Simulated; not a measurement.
# In4Ni2O8, PBE: a self-consistent calculation at fixed positions

Program: an electronic-structure code (development build), plane waves with its own PAW datasets. The cell is a known structure type with other elements put in, then strained and with its atoms displaced. It was generated, and needn't be a real material.

## Input

Lengths are in Å, energies in eV and positions fractional. Keys for the starting density, mixing and convergence are left out.

```yaml
crystal:
  lattice:
    - [-0.00703, 4.473944, 4.527797]
    - [4.453502, -0.029399, 4.550165]
    - [4.425535, 4.468346, -0.001432]
  atoms:
    - { symbol: In, position: [0.637887, 0.63723, 0.600217] }
    - { symbol: In, position: [0.127905, 0.61435, 0.620968] }
    - { symbol: In, position: [0.62621, 0.622693, 0.122391] }
    - { symbol: In, position: [0.640188, 0.126778, 0.616725] }
    - { symbol: Ni, position: [0.017535, 0.982484, 0.014676] }
    - { symbol: Ni, position: [0.258248, 0.257482, 0.256855] }
    - { symbol: O, position: [0.380272, 0.40811, 0.38091] }
    - { symbol: O, position: [0.42034, 0.839799, 0.870531] }
    - { symbol: O, position: [0.377072, 0.378532, 0.852926] }
    - { symbol: O, position: [0.870804, 0.397383, 0.868399] }
    - { symbol: O, position: [0.862049, 0.380033, 0.37401] }
    - { symbol: O, position: [0.853563, 0.888225, 0.852494] }
    - { symbol: O, position: [0.380232, 0.852915, 0.387568] }
    - { symbol: O, position: [0.867486, 0.85428, 0.410146] }
kpoints:
  mp_grid: { grid: [4, 4, 4], shift: [0.5, 0.0, 0.0] }
magnetization:
  spin_polarized: false
scf:
  occupations: { method: fermi_dirac }
  lower_state_search: "off"
hamiltonian:
  pseudopotentials: { kind: paw }
  xc: pbe
basis:
  ecutwfc: 420
```

## Result

- Free energy: -38604.3632 eV per cell, -2757.4545 eV per atom (its zero depends on the PAW datasets)
- Energy extrapolated to zero smearing: -38604.0808 eV per cell
- Valence electrons: 136
- k-points at the start of the run: 32
- Spin: not polarised

Electrons near each atom are the smooth valence density's integral over a sphere (radii in Å: In 1.40, Ni 1.38, O 0.95). The spheres may overlap, only waves up to 11 Å⁻¹ are summed, and the values aren't ionic charges.

| Atom | Electrons |
|---|---|
| In 1 | 11.82 |
| In 2 | 11.86 |
| In 3 | 11.83 |
| In 4 | 11.79 |
| Ni 5 | 17.15 |
| Ni 6 | 17.25 |
| O 7 | 5.73 |
| O 8 | 5.69 |
| O 9 | 5.63 |
| O 10 | 5.65 |
| O 11 | 5.67 |
| O 12 | 5.66 |
| O 13 | 5.65 |
| O 14 | 5.73 |

Long-wave Fourier components of the smooth valence density, as its integral over the cell times exp(-iG·r), in electrons:

| h k l | d, Å | Re | Im |
|---|---|---|---|
| 0 1 0 | 5.214 | -2.79 | 3.38 |
| 1 0 0 | 5.180 | -0.72 | 0.69 |
| 0 0 1 | 5.171 | -3.41 | -1.76 |
| 1 1 1 | 5.169 | 0.67 | -3.60 |
| 1 1 0 | 4.540 | -0.69 | 1.39 |
| 1 0 1 | 4.486 | -2.09 | -1.53 |
| 0 1 1 | 4.443 | 0.76 | 1.46 |
| 0 1 -1 | 3.199 | 27.5 | -0.40 |
| 1 2 1 | 3.183 | 27.9 | 3.85 |
| 2 1 1 | 3.182 | 27.8 | -5.34 |
| 1 -1 0 | 3.169 | 27.9 | 1.26 |
| 1 0 -1 | 3.168 | 27.8 | -2.16 |
| 1 1 2 | 3.144 | 27.9 | -5.92 |
| 1 2 0 | 2.739 | 26.0 | 21.5 |

This state isn't known to be the ground state.
